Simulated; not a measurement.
# Ge8B4Li16, a composed functional: a self-consistent calculation at fixed positions

Program: an electronic-structure code (development build), plane waves with its own PAW datasets. The cell is strained, with displaced atoms. It was generated, and needn't be a real material.

## Input

Lengths are in Å, energies in eV and positions fractional. Keys for the starting density, mixing and convergence are left out.

```yaml
crystal:
  lattice:
    - [6.481154, 3.60774, -0.29504]
    - [-4.576396, 7.658238, 0.15156]
    - [-2.478135, 1.286513, 5.93752]
  atoms:
    - { symbol: Ge, position: [0.200552, 0.196184, 0.18078] }
    - { symbol: Ge, position: [0.200359, 0.707773, 0.188502] }
    - { symbol: Ge, position: [0.691832, 0.434778, 0.21009] }
    - { symbol: Ge, position: [0.701008, 0.982255, 0.208476] }
    - { symbol: Ge, position: [0.123099, 0.318498, 0.814106] }
    - { symbol: Ge, position: [0.128645, 0.789764, 0.811444] }
    - { symbol: Ge, position: [0.63795, 0.032724, 0.85863] }
    - { symbol: Ge, position: [0.652991, 0.541972, 0.798481] }
    - { symbol: B, position: [0.058464, 0.406754, 0.384166] }
    - { symbol: B, position: [0.051344, 0.916579, 0.343834] }
    - { symbol: B, position: [0.565027, 0.14169, 0.409154] }
    - { symbol: B, position: [0.569379, 0.655276, 0.409656] }
    - { symbol: Li, position: [0.410738, 0.353855, 0.537427] }
    - { symbol: Li, position: [0.387864, 0.855592, 0.541336] }
    - { symbol: Li, position: [0.911163, 0.118732, 0.495021] }
    - { symbol: Li, position: [0.949822, 0.628063, 0.576593] }
    - { symbol: Li, position: [0.35817, 0.460041, 0.129633] }
    - { symbol: Li, position: [0.347687, 0.98199, 0.115732] }
    - { symbol: Li, position: [0.835867, 0.207763, 0.108735] }
    - { symbol: Li, position: [0.907525, 0.739594, 0.111733] }
    - { symbol: Li, position: [0.507266, 0.243386, 0.029399] }
    - { symbol: Li, position: [0.511047, 0.757142, 0.976761] }
    - { symbol: Li, position: [0.020507, 0.019822, 0.983715] }
    - { symbol: Li, position: [0.997038, 0.49689, 0.015487] }
    - { symbol: Li, position: [0.306159, 0.082752, 0.671612] }
    - { symbol: Li, position: [0.254547, 0.622928, 0.555543] }
    - { symbol: Li, position: [0.784093, 0.341282, 0.649398] }
    - { symbol: Li, position: [0.758125, 0.861782, 0.627572] }
kpoints:
  mp_grid: { grid: [3, 3, 3], shift: [0.0, 0.0, 0.0] }
magnetization:
  spin_polarized: false
scf:
  occupations: { method: fermi_dirac }
  lower_state_search: "off"
hamiltonian:
  pseudopotentials: { kind: paw }
  xc: { exchange: { b88: 0.61, slater: 0.39 }, correlation: pbesol }
basis:
  ecutwfc: 420
```

## Result

- Free energy: -37951.8076 eV per cell, -1355.4217 eV per atom (its zero depends on the PAW datasets)
- Energy extrapolated to zero smearing: -37951.6703 eV per cell
- Valence electrons: 172
- k-points at the start of the run: 14
- Spin: not polarised

Electrons near each atom are the smooth valence density's integral over a sphere (radii in Å: Ge 1.40, B 1.15, Li 1.40). The spheres may overlap, only waves up to 11 Å⁻¹ are summed, and the values aren't ionic charges.

| Atom | Electrons |
|---|---|
| Ge 1 | 13.19 |
| Ge 2 | 13.22 |
| Ge 3 | 12.94 |
| Ge 4 | 13.35 |
| Ge 5 | 13.21 |
| Ge 6 | 13.14 |
| Ge 7 | 13.32 |
| Ge 8 | 13.01 |
| B 9 | 2.25 |
| B 10 | 2.32 |
| B 11 | 2.27 |
| B 12 | 2.27 |
| Li 13 | 2.68 |
| Li 14 | 2.74 |
| Li 15 | 2.73 |
| Li 16 | 2.77 |
| Li 17 | 2.89 |
| Li 18 | 2.98 |
| Li 19 | 3.18 |
| Li 20 | 3.05 |
| Li 21 | 3.13 |
| Li 22 | 2.81 |
| Li 23 | 3.12 |
| Li 24 | 3.07 |
| Li 25 | 2.79 |
| Li 26 | 3.02 |
| Li 27 | 2.88 |
| Li 28 | 2.83 |

Long-wave Fourier components of the smooth valence density, as its integral over the cell times exp(-iG·r), in electrons:

| h k l | d, Å | Re | Im |
|---|---|---|---|
| 0 1 0 | 8.237 | 1.82 | -2.19 |
| 1 0 0 | 7.124 | 2.57 | 0.98 |
| 0 1 1 | 5.959 | -0.71 | -8.46 |
| 0 0 1 | 5.834 | 31.3 | -6.08 |
| 1 1 0 | 5.613 | 2.19 | 4.04 |
| 1 0 -1 | 5.297 | 2.26 | -3.69 |
| 1 -1 -1 | 5.190 | -3.33 | -0.73 |
| 1 -1 0 | 5.189 | -7.91 | -1.00 |
| 0 2 1 | 4.210 | -4.34 | -1.73 |
| 1 1 1 | 4.131 | 2.27 | -4.41 |
| 0 2 0 | 4.119 | 2.43 | 1.17 |
| 0 1 -1 | 4.080 | 9.79 | 1.82 |
| 1 0 1 | 3.999 | 0.48 | 1.92 |
| 1 1 -1 | 3.964 | -7.42 | 9.41 |

This state isn't known to be the ground state.
